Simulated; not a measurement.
# O2BSn2K2, r2SCAN with spin-orbit coupling: a self-consistent calculation at fixed positions

Program: an electronic-structure code (development build), plane waves with its own PAW datasets. The cell is a crystal's, with a point defect. It was generated, and needn't be a real material.

## Input

Lengths are in Å, energies in eV and positions fractional. Keys for the starting density, mixing and convergence are left out.

```yaml
crystal:
  lattice:
    - [3.169728, 1.80763, 4.836025]
    - [-3.183517, 1.763891, 4.860555]
    - [-0.044774, -3.348859, 4.767521]
  atoms:
    - { symbol: O, position: [0.047332, 0.99655, 0.522599] }
    - { symbol: B, position: [0.514548, 0.982456, 0.020537] }
    - { symbol: O, position: [0.021737, 0.534732, 0.000543] }
    - { symbol: Sn, position: [0.254639, 0.229135, 0.232658] }
    - { symbol: Sn, position: [0.762477, 0.802362, 0.773033] }
    - { symbol: K, position: [0.998902, 0.016655, 0.019166] }
    - { symbol: K, position: [0.527847, 0.499255, 0.508927] }
kpoints:
  mp_grid: { grid: [4, 4, 4], shift: [0.0, 0.0, 0.0] }
magnetization:
  noncollinear: true
  spin_orbit: true
scf:
  occupations: { method: fermi_dirac }
hamiltonian:
  pseudopotentials: { kind: paw_fr }
  xc: r2scan
total_charge: -1
basis:
  ecutwfc: 500
```

## Result

- Free energy: -16424.7833 eV per cell, -2346.3976 eV per atom (its zero depends on the PAW datasets)
- Energy extrapolated to zero smearing: -16424.7404 eV per cell
- Valence electrons: 62
- k-points at the start of the run: 36
- Spin: spinor wavefunctions, with every site's spin moment under 0.01 μB

Electrons near each atom are the smooth valence density's integral over a sphere (radii in Å: O 0.95, B 1.15, Sn 1.40, K 1.40). The spheres may overlap, only waves up to 11 Å⁻¹ are summed, and the values aren't ionic charges.

| Atom | Electrons |
|---|---|
| O 1 | 5.79 |
| B 2 | 3.18 |
| O 3 | 5.70 |
| Sn 4 | 12.83 |
| Sn 5 | 12.78 |
| K 6 | 7.89 |
| K 7 | 7.89 |

Long-wave Fourier components of the smooth valence density, as its integral over the cell times exp(-iG·r), in electrons:

| h k l | d, Å | Re | Im |
|---|---|---|---|
| 1 0 0 | 5.105 | 8.89 | -0.93 |
| 0 1 0 | 5.070 | 7.59 | 0.40 |
| 1 1 1 | 4.819 | -20.5 | 5.84 |
| 0 0 1 | 4.790 | 5.16 | -0.02 |
| 0 1 1 | 4.326 | -14.8 | 2.26 |
| 1 0 1 | 4.262 | -9.47 | 1.26 |
| 1 1 0 | 4.248 | -9.23 | 1.75 |
| 1 -1 0 | 3.176 | 25.4 | -1.16 |
| 1 2 1 | 3.031 | 20.7 | -7.00 |
| 1 0 -1 | 3.031 | 24.9 | -0.55 |
| 2 1 1 | 3.023 | 18.4 | -1.48 |
| 0 1 -1 | 2.994 | 18.7 | -0.43 |
| 1 1 2 | 2.913 | 21.0 | -6.01 |
| 1 -1 -1 | 2.667 | -4.68 | 2.42 |

This state isn't known to be the ground state.
